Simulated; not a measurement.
# Zn13Co, a composed functional: a self-consistent calculation at fixed positions

Program: an electronic-structure code (development build), plane waves with its own PAW datasets. The cell matches entry 2310277 of the Crystallography Open Database, at 0.992 times its volume per atom.

## Input

Lengths are in Å, energies in eV and positions fractional. Keys for the starting density, mixing and convergence are left out.

```yaml
crystal:
  lattice:
    - [3.654544, 3.757705, 3.987895]
    - [3.654544, -3.757705, 3.987895]
    - [2.981159, 0.0, -3.987895]
  atoms:
    - { symbol: Zn, position: [0.3755, 0.7805, 0.322] }
    - { symbol: Zn, position: [0.2195, 0.6245, 0.678] }
    - { symbol: Zn, position: [0.6245, 0.2195, 0.678] }
    - { symbol: Zn, position: [0.7805, 0.3755, 0.322] }
    - { symbol: Co, position: [0.0, 0.0, 0.5] }
    - { symbol: Zn, position: [0.353, 0.0, 0.8] }
    - { symbol: Zn, position: [0.0, 0.647, 0.2] }
    - { symbol: Zn, position: [0.647, 0.0, 0.2] }
    - { symbol: Zn, position: [0.0, 0.353, 0.8] }
    - { symbol: Zn, position: [0.219, 0.219, 0.361] }
    - { symbol: Zn, position: [0.781, 0.781, 0.639] }
    - { symbol: Zn, position: [0.611, 0.611, 0.93] }
    - { symbol: Zn, position: [0.389, 0.389, 0.07] }
    - { symbol: Zn, position: [0.0, 0.0, 0.0] }
kpoints:
  mp_grid: { grid: [3, 3, 4], shift: [0.0, 0.0, 0.0] }
magnetization:
  spin_polarized: true
scf:
  occupations: { method: fermi_dirac }
hamiltonian:
  pseudopotentials: { kind: paw }
  xc: { exchange: b88, correlation: vwn5 }
basis:
  ecutwfc: 420
```

## Result

- Free energy: -48865.4048 eV per cell, -3490.3861 eV per atom (its zero depends on the PAW datasets)
- Energy extrapolated to zero smearing: -48865.3522 eV per cell
- Valence electrons: 173
- k-points at the start of the run: 14
- Spin: collinear, with every site's spin moment under 0.01 μB

Electrons near each atom are the smooth valence density's integral over a sphere (radii in Å: Zn 1.40, Co 1.39). The spheres may overlap, only waves up to 11 Å⁻¹ are summed, and the values aren't ionic charges.

| Atom | Electrons |
|---|---|
| Zn 1 | 11.38 |
| Zn 2 | 11.38 |
| Zn 3 | 11.38 |
| Zn 4 | 11.38 |
| Co 5 | 16.99 |
| Zn 6 | 11.48 |
| Zn 7 | 11.48 |
| Zn 8 | 11.48 |
| Zn 9 | 11.48 |
| Zn 10 | 11.43 |
| Zn 11 | 11.43 |
| Zn 12 | 11.53 |
| Zn 13 | 11.53 |
| Zn 14 | 11.54 |

Long-wave Fourier components of the smooth valence density, as its integral over the cell times exp(-iG·r), in electrons:

| h k l | d, Å | Re | Im |
|---|---|---|---|
| 0 1 0 | 6.136 | 11.5 | 0.00 |
| 1 0 0 | 6.136 | 11.5 | 0.00 |
| 1 1 0 | 5.315 | 8.18 | 0.00 |
| 0 0 1 | 4.892 | -4.68 | 0.00 |
| 0 1 -1 | 4.043 | -13.4 | 0.00 |
| 1 0 -1 | 4.043 | -13.4 | 0.00 |
| 1 1 -1 | 3.988 | -9.67 | 0.00 |
| 1 -1 0 | 3.758 | 7.28 | 0.00 |
| 0 1 1 | 3.640 | -13.6 | 0.00 |
| 1 0 1 | 3.640 | -13.6 | 0.00 |
| 1 1 1 | 3.306 | -3.62 | 0.00 |
| 1 2 0 | 3.205 | 4.61 | 0.00 |
| 2 1 0 | 3.205 | 4.61 | 0.00 |
| 0 2 0 | 3.068 | 5.29 | 0.00 |

This state isn't known to be the ground state.
